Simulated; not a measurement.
# BTmRh3, a composed functional: a self-consistent calculation at fixed positions

Program: an electronic-structure code (development build), plane waves with its own PAW datasets. The cell matches entry 1511316 of the Crystallography Open Database, at 1.034 times its volume per atom.

## Input

Lengths are in Å, energies in eV and positions fractional. Keys for the starting density, mixing and convergence are left out.

```yaml
crystal:
  lattice:
    - [4.175185, 0.0, 0.0]
    - [0.0, 4.175185, 0.0]
    - [0.0, 0.0, 4.175185]
  atoms:
    - { symbol: B, position: [0.5, 0.5, 0.5] }
    - { symbol: Tm, position: [0.0, 0.0, 0.0] }
    - { symbol: Rh, position: [0.0, 0.5, 0.5] }
    - { symbol: Rh, position: [0.5, 0.0, 0.5] }
    - { symbol: Rh, position: [0.5, 0.5, 0.0] }
kpoints:
  mp_grid: { grid: [3, 3, 3], shift: [0, 0, 0] }
magnetization:
  spin_polarized: false
scf:
  occupations: { method: fermi_dirac }
hamiltonian:
  pseudopotentials: { kind: paw }
  xc: { exchange: pbe, correlation: pbe, exx: { coeff: 0.203 } }
basis:
  ecutwfc: 420
```

## Result

The hybrid ran on the mesh above. Its free energy and density were then corrected to a 4×4×4 mesh, by adding the change that a PBE run showed between the two meshes.

- Free energy: -32279.2571 eV per cell, -6455.8514 eV per atom (its zero depends on the PAW datasets)
- Valence electrons: 77
- Spin: not polarised

Electrons near each atom are the smooth valence density's integral over a sphere (radii in Å: B 1.15, Tm 1.40, Rh 1.40). The spheres may overlap, only waves up to 11 Å⁻¹ are summed, and the values aren't ionic charges.

| Atom | Electrons |
|---|---|
| B 1 | 3.50 |
| Tm 2 | 20.83 |
| Rh 3 | 16.49 |
| Rh 4 | 16.49 |
| Rh 5 | 16.49 |

Long-wave Fourier components of the smooth valence density, as its integral over the cell times exp(-iG·r), in electrons:

| h k l | d, Å | Re | Im |
|---|---|---|---|
| 0 0 1 | 4.175 | 3.10 | 0.00 |
| 0 1 0 | 4.175 | 3.10 | 0.00 |
| 1 0 0 | 4.175 | 3.10 | 0.00 |
| 0 1 1 | 2.952 | 6.16 | 0.00 |
| 0 1 -1 | 2.952 | 6.16 | 0.00 |
| 1 0 1 | 2.952 | 6.16 | 0.00 |
| 1 0 -1 | 2.952 | 6.16 | 0.00 |
| 1 1 0 | 2.952 | 6.17 | 0.00 |
| 1 -1 0 | 2.952 | 6.17 | 0.00 |
| 1 1 1 | 2.410 | 38.3 | 0.00 |
| 1 1 -1 | 2.410 | 38.3 | 0.00 |
| 1 -1 1 | 2.410 | 38.3 | 0.00 |
| 1 -1 -1 | 2.410 | 38.3 | 0.00 |
| 0 0 2 | 2.088 | 33.8 | 0.00 |

This state isn't known to be the ground state.
